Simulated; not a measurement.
# La2O3Co, PBE: a self-consistent calculation at fixed positions

Program: an electronic-structure code (development build), plane waves with its own PAW datasets. The cell is a known structure type with other elements put in, at an estimated volume. It was generated, and needn't be a real material.

## Input

Lengths are in Å, energies in eV and positions fractional. Keys for the starting density, mixing and convergence are left out.

```yaml
crystal:
  lattice:
    - [2.470283, 2.530913, 0.0]
    - [2.470283, -2.530913, 0.0]
    - [1.563353, 0.0, -11.05387]
  atoms:
    - { symbol: La, position: [0.433, 0.433, 0.728] }
    - { symbol: La, position: [0.567, 0.567, 0.272] }
    - { symbol: O, position: [0.0, 0.0, 0.657] }
    - { symbol: O, position: [0.0, 0.0, 0.343] }
    - { symbol: Co, position: [0.0, 0.0, 0.5] }
    - { symbol: O, position: [0.5, 0.5, 0.5] }
kpoints:
  mp_grid: { grid: [5, 5, 2], shift: [0.5, 0.5, 0.5] }
magnetization:
  spin_polarized: false
scf:
  occupations: { method: fermi_dirac }
  lower_state_search: "off"
hamiltonian:
  pseudopotentials: { kind: paw }
  xc: pbe
basis:
  ecutwfc: 420
```

## Result

- Free energy: -19330.5227 eV per cell, -3221.7538 eV per atom (its zero depends on the PAW datasets)
- Energy extrapolated to zero smearing: -19330.3975 eV per cell
- Valence electrons: 57
- k-points at the start of the run: 15
- Spin: not polarised

Electrons near each atom are the smooth valence density's integral over a sphere (radii in Å: La 1.40, O 0.95, Co 1.39). The spheres may overlap, only waves up to 11 Å⁻¹ are summed, and the values aren't ionic charges.

| Atom | Electrons |
|---|---|
| La 1 | 8.23 |
| La 2 | 8.23 |
| O 3 | 5.71 |
| O 4 | 5.71 |
| Co 5 | 17.28 |
| O 6 | 5.48 |

Long-wave Fourier components of the smooth valence density, as its integral over the cell times exp(-iG·r), in electrons:

| h k l | d, Å | Re | Im |
|---|---|---|---|
| 0 0 1 | 11.054 | -31.7 | 0.00 |
| 0 0 2 | 5.527 | 1.76 | 0.00 |
| 0 0 3 | 3.685 | -4.17 | 0.00 |
| 0 1 0 | 3.518 | 9.14 | 0.00 |
| 1 0 0 | 3.518 | 9.14 | 0.00 |
| 0 1 1 | 3.454 | -8.55 | 0.00 |
| 1 0 1 | 3.454 | -8.55 | 0.00 |
| 0 1 -1 | 3.259 | -16.0 | 0.00 |
| 1 0 -1 | 3.259 | -16.0 | 0.00 |
| 0 1 2 | 3.113 | 11.0 | 0.00 |
| 1 0 2 | 3.113 | 11.0 | 0.00 |
| 0 1 -2 | 2.841 | 11.8 | 0.00 |
| 1 0 -2 | 2.841 | 11.8 | 0.00 |
| 0 0 4 | 2.764 | 16.7 | 0.00 |

This state isn't known to be the ground state.
